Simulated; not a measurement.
# NHo3In, a composed functional: a self-consistent calculation at fixed positions

Program: an electronic-structure code (development build), plane waves with its own PAW datasets. The cell is a known structure type with other elements put in, at an estimated volume. It was generated, and needn't be a real material.

## Input

Lengths are in Å, energies in eV and positions fractional. Keys for the starting density, mixing and convergence are left out.

```yaml
crystal:
  lattice:
    - [4.821972, 0.0, 0.0]
    - [0.0, 4.821972, 0.0]
    - [0.0, 0.0, 4.821972]
  atoms:
    - { symbol: "N", position: [0.5, 0.5, 0.5] }
    - { symbol: Ho, position: [0.5, 0.5, 0.0] }
    - { symbol: Ho, position: [0.0, 0.5, 0.5] }
    - { symbol: Ho, position: [0.5, 0.0, 0.5] }
    - { symbol: In, position: [0.0, 0.0, 0.0] }
kpoints:
  mp_grid: { grid: [4, 4, 4], shift: [0.0, 0.0, 0.0] }
magnetization:
  spin_polarized: false
scf:
  occupations: { method: fermi_dirac, width: 0.0232 }
  lower_state_search: "off"
hamiltonian:
  pseudopotentials: { kind: paw }
  xc: { exchange: { b88: 0.28, slater: 0.72 }, correlation: pbesol }
basis:
  ecutwfc: 420
```

## Result

- Free energy: -39223.6931 eV per cell, -7844.7386 eV per atom (its zero depends on the PAW datasets)
- Energy extrapolated to zero smearing: -39223.5872 eV per cell
- Valence electrons: 81
- k-points at the start of the run: 10
- Spin: not polarised

Electrons near each atom are the smooth valence density's integral over a sphere (radii in Å: N 1.02, Ho 1.40, In 1.40). The spheres may overlap, only waves up to 11 Å⁻¹ are summed, and the values aren't ionic charges.

| Atom | Electrons |
|---|---|
| N 1 | 4.77 |
| Ho 2 | 19.02 |
| Ho 3 | 19.02 |
| Ho 4 | 19.02 |
| In 5 | 11.52 |

Long-wave Fourier components of the smooth valence density, as its integral over the cell times exp(-iG·r), in electrons:

| h k l | d, Å | Re | Im |
|---|---|---|---|
| 0 0 1 | 4.822 | -11.3 | 0.00 |
| 0 1 0 | 4.822 | -11.3 | 0.00 |
| 1 0 0 | 4.822 | -11.3 | 0.00 |
| 0 1 1 | 3.410 | -2.48 | 0.00 |
| 0 1 -1 | 3.410 | -2.48 | 0.00 |
| 1 0 1 | 3.410 | -2.48 | 0.00 |
| 1 0 -1 | 3.410 | -2.48 | 0.00 |
| 1 1 0 | 3.410 | -2.48 | 0.00 |
| 1 -1 0 | 3.410 | -2.48 | 0.00 |
| 1 1 1 | 2.784 | 42.4 | 0.00 |
| 1 1 -1 | 2.784 | 42.4 | 0.00 |
| 1 -1 1 | 2.784 | 42.4 | 0.00 |
| 1 -1 -1 | 2.784 | 42.4 | 0.00 |
| 0 0 2 | 2.411 | 43.1 | 0.00 |

This state isn't known to be the ground state.
